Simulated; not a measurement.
# Sn8Hf8, PBE: a self-consistent calculation at fixed positions

Program: an electronic-structure code (development build), plane waves with its own PAW datasets. The cell is a slab in vacuum. It was generated, and needn't be a real material.

## Input

Lengths are in Å, energies in eV and positions fractional. Keys for the starting density, mixing and convergence are left out.

```yaml
crystal:
  lattice:
    - [5.748947, 0.0, 0.0]
    - [0.011873, -8.116531, 0.0]
    - [0.0, 0.0, 24.75399384]
  atoms:
    - { symbol: Sn, position: [0.853256, 0.950667, 0.36316908] }
    - { symbol: Sn, position: [0.873362, 0.439533, 0.53577274] }
    - { symbol: Sn, position: [0.384609, 0.533851, 0.45705774] }
    - { symbol: Sn, position: [0.378416, 0.012725, 0.62175562] }
    - { symbol: Sn, position: [0.183173, 0.155032, 0.50036262] }
    - { symbol: Sn, position: [0.113869, 0.595848, 0.65662107] }
    - { symbol: Sn, position: [0.645571, 0.394727, 0.34337893] }
    - { symbol: Sn, position: [0.650289, 0.868169, 0.50539384] }
    - { symbol: Hf, position: [0.191096, 0.30082, 0.37931463] }
    - { symbol: Hf, position: [0.178465, 0.788036, 0.53907599] }
    - { symbol: Hf, position: [0.671135, 0.204674, 0.45388589] }
    - { symbol: Hf, position: [0.673859, 0.687609, 0.62198758] }
    - { symbol: Hf, position: [0.84925, 0.634128, 0.41347171] }
    - { symbol: Hf, position: [0.865083, 0.144724, 0.58391578] }
    - { symbol: Hf, position: [0.370616, 0.885943, 0.40859905] }
    - { symbol: Hf, position: [0.299691, 0.367213, 0.56535225] }
kpoints:
  mp_grid: { grid: [3, 3, 1], shift: [0.0, 0.5, 0.0] }
magnetization:
  spin_polarized: false
scf:
  occupations: { method: fermi_dirac }
hamiltonian:
  pseudopotentials: { kind: paw }
  xc: pbe
efield:
  axis: 3
  dipole_correction: true
basis:
  ecutwfc: 420
```

## Result

- Free energy: -173957.2824 eV per cell, -10872.3302 eV per atom (its zero depends on the PAW datasets)
- Energy extrapolated to zero smearing: -173957.0058 eV per cell
- Valence electrons: 320
- k-points at the start of the run: 5
- Spin: not polarised

Electrons near each atom are the smooth valence density's integral over a sphere (radii in Å: Sn 1.40, Hf 1.40). The spheres may overlap, only waves up to 11 Å⁻¹ are summed, and the values aren't ionic charges.

| Atom | Electrons |
|---|---|
| Sn 1 | 12.24 |
| Sn 2 | 12.51 |
| Sn 3 | 12.38 |
| Sn 4 | 12.23 |
| Sn 5 | 12.61 |
| Sn 6 | 12.22 |
| Sn 7 | 12.27 |
| Sn 8 | 12.36 |
| Hf 9 | 23.73 |
| Hf 10 | 23.77 |
| Hf 11 | 23.82 |
| Hf 12 | 23.69 |
| Hf 13 | 23.80 |
| Hf 14 | 23.89 |
| Hf 15 | 23.75 |
| Hf 16 | 24.11 |

Long-wave Fourier components of the smooth valence density, as its integral over the cell times exp(-iG·r), in electrons:

| h k l | d, Å | Re | Im |
|---|---|---|---|
| 0 0 1 | 24.754 | -266 | -6.03 |
| 0 0 2 | 12.377 | 136 | 6.80 |
| 0 0 3 | 8.251 | -4.61 | -0.81 |
| 0 1 0 | 8.117 | -7.83 | -4.36 |
| 0 1 1 | 7.713 | -13.5 | 3.77 |
| 0 1 -1 | 7.713 | 18.9 | 7.99 |
| 0 1 2 | 6.787 | 21.7 | -7.26 |
| 0 1 -2 | 6.787 | -7.42 | -11.0 |
| 0 0 4 | 6.189 | -69.3 | -8.98 |
| 0 1 3 | 5.786 | -5.58 | 11.7 |
| 0 1 -3 | 5.786 | -16.7 | 10.7 |
| 1 0 0 | 5.749 | 0.16 | -1.97 |
| 1 0 1 | 5.600 | 6.15 | 9.28 |
| 1 0 -1 | 5.600 | -4.94 | -0.95 |

This state isn't known to be the ground state.
